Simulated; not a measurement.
# BrOs2, PBE: a self-consistent calculation at fixed positions

Program: an electronic-structure code (development build), plane waves with its own PAW datasets. The cell is a known structure type with other elements put in, at an estimated volume. It was generated, and needn't be a real material.

## Input

Lengths are in Å, energies in eV and positions fractional. Keys for the starting density, mixing and convergence are left out.

```yaml
crystal:
  lattice:
    - [3.446575, 0.0, 0.0]
    - [-1.723288, 2.984826, 0.0]
    - [0.0, 0.0, 5.727642]
  atoms:
    - { symbol: Br, position: [0.0, 0.0, 0.0] }
    - { symbol: Os, position: [0.33333, 0.66667, 0.25] }
    - { symbol: Os, position: [0.66667, 0.33333, 0.75] }
kpoints:
  mp_grid: { grid: [6, 6, 3], shift: [0.0, 0.0, 0.0] }
magnetization:
  spin_polarized: false
scf:
  occupations: { method: fermi_dirac }
  lower_state_search: "off"
hamiltonian:
  pseudopotentials: { kind: paw }
  xc: pbe
basis:
  ecutwfc: 420
```

## Result

- Free energy: -25543.5593 eV per cell, -8514.5198 eV per atom (its zero depends on the PAW datasets)
- Energy extrapolated to zero smearing: -25543.4839 eV per cell
- Valence electrons: 39
- k-points at the start of the run: 17
- Spin: not polarised

Electrons near each atom are the smooth valence density's integral over a sphere (radii in Å: Br 1.40, Os 1.40). The spheres may overlap, only waves up to 11 Å⁻¹ are summed, and the values aren't ionic charges.

| Atom | Electrons |
|---|---|
| Br 1 | 6.87 |
| Os 2 | 14.68 |
| Os 3 | 14.68 |

Long-wave Fourier components of the smooth valence density, as its integral over the cell times exp(-iG·r), in electrons:

| h k l | d, Å | Re | Im |
|---|---|---|---|
| 0 0 1 | 5.728 | 5.26 | 0.00 |
| 0 1 0 | 2.985 | -6.37 | 0.00 |
| 1 -1 0 | 2.985 | -6.37 | 0.00 |
| 1 0 0 | 2.985 | -6.37 | 0.00 |
| 0 0 2 | 2.864 | -14.7 | 0.00 |
| 0 1 1 | 2.647 | 15.6 | 0.00 |
| 0 1 -1 | 2.647 | -11.7 | 0.00 |
| 1 -1 1 | 2.647 | 15.6 | 0.00 |
| 1 -1 -1 | 2.647 | -11.7 | 0.00 |
| 1 0 1 | 2.647 | -11.7 | 0.00 |
| 1 0 -1 | 2.647 | 15.6 | 0.00 |
| 0 1 2 | 2.067 | 6.48 | 0.00 |
| 0 1 -2 | 2.067 | 6.24 | 0.00 |
| 1 -1 2 | 2.067 | 6.48 | 0.00 |

This state isn't known to be the ground state.
